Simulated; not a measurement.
# Hg6I2, PBE: a self-consistent calculation at fixed positions

Program: an electronic-structure code (development build), plane waves with its own PAW datasets. The cell is a crystal's, with a point defect. It was generated, and needn't be a real material.

## Input

Lengths are in Å, energies in eV and positions fractional. Keys for the starting density, mixing and convergence are left out.

```yaml
crystal:
  lattice:
    - [6.581878, 0.105269, 0.019804]
    - [-3.199773, 5.625552, -0.011873]
    - [-3.24299, 1.838076, 5.783835]
  atoms:
    - { symbol: Hg, position: [0.002512, 0.984562, 0.01908] }
    - { symbol: I, position: [0.528795, 0.501813, 0.489778] }
    - { symbol: Hg, position: [0.890548, 0.754026, 0.733431] }
    - { symbol: I, position: [0.260704, 0.41271, 0.731321] }
    - { symbol: Hg, position: [0.622926, 0.112267, 0.756752] }
    - { symbol: Hg, position: [0.115297, 0.239483, 0.216719] }
    - { symbol: Hg, position: [0.740161, 0.620126, 0.247502] }
    - { symbol: Hg, position: [0.386311, 0.88121, 0.240705] }
kpoints:
  mp_grid: { grid: [4, 4, 3], shift: [0.5, 0.5, 0.0] }
magnetization:
  spin_polarized: false
scf:
  occupations: { method: fermi_dirac }
  lower_state_search: "off"
hamiltonian:
  pseudopotentials: { kind: paw }
  xc: pbe
basis:
  ecutwfc: 420
```

## Result

- Free energy: -97895.8041 eV per cell, -12236.9755 eV per atom (its zero depends on the PAW datasets)
- Energy extrapolated to zero smearing: -97895.7597 eV per cell
- Valence electrons: 154
- k-points at the start of the run: 24
- Spin: not polarised

Electrons near each atom are the smooth valence density's integral over a sphere (radii in Å: Hg 1.40, I 1.40). The spheres may overlap, only waves up to 11 Å⁻¹ are summed, and the values aren't ionic charges.

| Atom | Electrons |
|---|---|
| Hg 1 | 19.32 |
| I 2 | 15.79 |
| Hg 3 | 18.74 |
| I 4 | 15.20 |
| Hg 5 | 18.76 |
| Hg 6 | 18.90 |
| Hg 7 | 18.96 |
| Hg 8 | 18.76 |

Long-wave Fourier components of the smooth valence density, as its integral over the cell times exp(-iG·r), in electrons:

| h k l | d, Å | Re | Im |
|---|---|---|---|
| 0 0 1 | 5.794 | 5.08 | -5.68 |
| 1 0 0 | 5.487 | 2.10 | 5.36 |
| 0 1 0 | 5.397 | 5.51 | 6.65 |
| 1 -1 -1 | 5.334 | 1.45 | 10.7 |
| 1 0 -1 | 4.798 | 42.7 | -4.48 |
| 0 1 1 | 4.750 | 39.8 | -3.29 |
| 1 -1 0 | 4.728 | 38.6 | -3.47 |
| 1 0 1 | 3.480 | 13.5 | -3.47 |
| 0 1 -1 | 3.452 | 20.5 | -1.47 |
| 1 -1 -2 | 3.427 | 14.0 | 6.19 |
| 1 1 0 | 3.327 | -8.91 | -1.62 |
| 2 -1 -1 | 3.290 | -13.8 | -1.51 |
| 1 -2 -1 | 3.236 | -17.3 | -0.83 |
| 1 0 -2 | 2.972 | 9.61 | 7.81 |

This state isn't known to be the ground state.
